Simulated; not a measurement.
# Sn5Er5Au5, PBE: a self-consistent calculation at fixed positions

Program: an electronic-structure code (development build), plane waves with its own PAW datasets. The cell is a slab in vacuum. It was generated, and needn't be a real material.

## Input

Lengths are in Å, energies in eV and positions fractional. Keys for the starting density, mixing and convergence are left out.

```yaml
crystal:
  lattice:
    - [4.672721, 0.0, 0.0]
    - [0.002459, 4.702298, 0.0]
    - [0.0, 0.0, 24.908217]
  atoms:
    - { symbol: Sn, position: [0.397154, 0.625201, 0.103094] }
    - { symbol: Sn, position: [0.876328, 0.175697, 0.235057] }
    - { symbol: Sn, position: [0.304672, 0.67456, 0.375528] }
    - { symbol: Sn, position: [0.763197, 0.232369, 0.521446] }
    - { symbol: Sn, position: [0.269024, 0.775644, 0.649595] }
    - { symbol: Er, position: [0.866119, 0.186982, 0.110636] }
    - { symbol: Er, position: [0.381385, 0.716902, 0.249658] }
    - { symbol: Er, position: [0.780324, 0.20168, 0.375847] }
    - { symbol: Er, position: [0.328303, 0.670101, 0.513713] }
    - { symbol: Er, position: [0.817147, 0.213953, 0.633787] }
    - { symbol: Au, position: [0.457365, 0.180119, 0.033481] }
    - { symbol: Au, position: [0.945119, 0.664402, 0.166094] }
    - { symbol: Au, position: [0.328573, 0.256931, 0.310078] }
    - { symbol: Au, position: [0.843542, 0.665141, 0.444533] }
    - { symbol: Au, position: [0.32722, 0.177416, 0.576803] }
kpoints:
  mp_grid: { grid: [4, 4, 1], shift: [0.5, 0.5, 0.0] }
magnetization:
  spin_polarized: false
scf:
  occupations: { method: fermi_dirac }
  lower_state_search: "off"
hamiltonian:
  pseudopotentials: { kind: paw }
  xc: pbe
basis:
  ecutwfc: 420
```

## Result

- Free energy: -156303.0636 eV per cell, -10420.2042 eV per atom (its zero depends on the PAW datasets)
- Energy extrapolated to zero smearing: -156301.5910 eV per cell
- Valence electrons: 275
- k-points at the start of the run: 8
- Spin: not polarised

Electrons near each atom are the smooth valence density's integral over a sphere (radii in Å: Sn 1.40, Er 1.40, Au 1.40). The spheres may overlap, only waves up to 11 Å⁻¹ are summed, and the values aren't ionic charges.

| Atom | Electrons |
|---|---|
| Sn 1 | 12.30 |
| Sn 2 | 12.30 |
| Sn 3 | 12.40 |
| Sn 4 | 12.50 |
| Sn 5 | 12.28 |
| Er 6 | 20.15 |
| Er 7 | 20.07 |
| Er 8 | 20.06 |
| Er 9 | 20.09 |
| Er 10 | 20.12 |
| Au 11 | 17.79 |
| Au 12 | 18.05 |
| Au 13 | 18.12 |
| Au 14 | 17.99 |
| Au 15 | 18.24 |

Long-wave Fourier components of the smooth valence density, as its integral over the cell times exp(-iG·r), in electrons:

| h k l | d, Å | Re | Im |
|---|---|---|---|
| 0 0 1 | 24.908 | -67.9 | -87.4 |
| 0 0 2 | 12.454 | 19.7 | -57.2 |
| 0 0 3 | 8.303 | 3.56 | 4.61 |
| 0 0 4 | 6.227 | -28.9 | -23.7 |
| 0 0 5 | 4.982 | -3.15 | -13.4 |
| 0 1 0 | 4.702 | -3.98 | -26.9 |
| 1 0 0 | 4.673 | -10.3 | -2.95 |
| 0 1 1 | 4.621 | 13.2 | 11.1 |
| 0 1 -1 | 4.621 | 0.90 | -17.7 |
| 1 0 1 | 4.593 | 3.83 | 2.86 |
| 1 0 -1 | 4.593 | -3.06 | 6.41 |
| 0 1 2 | 4.399 | -15.8 | -21.8 |
| 0 1 -2 | 4.399 | 11.7 | 0.30 |
| 1 0 2 | 4.375 | -15.1 | -2.59 |

This state isn't known to be the ground state.
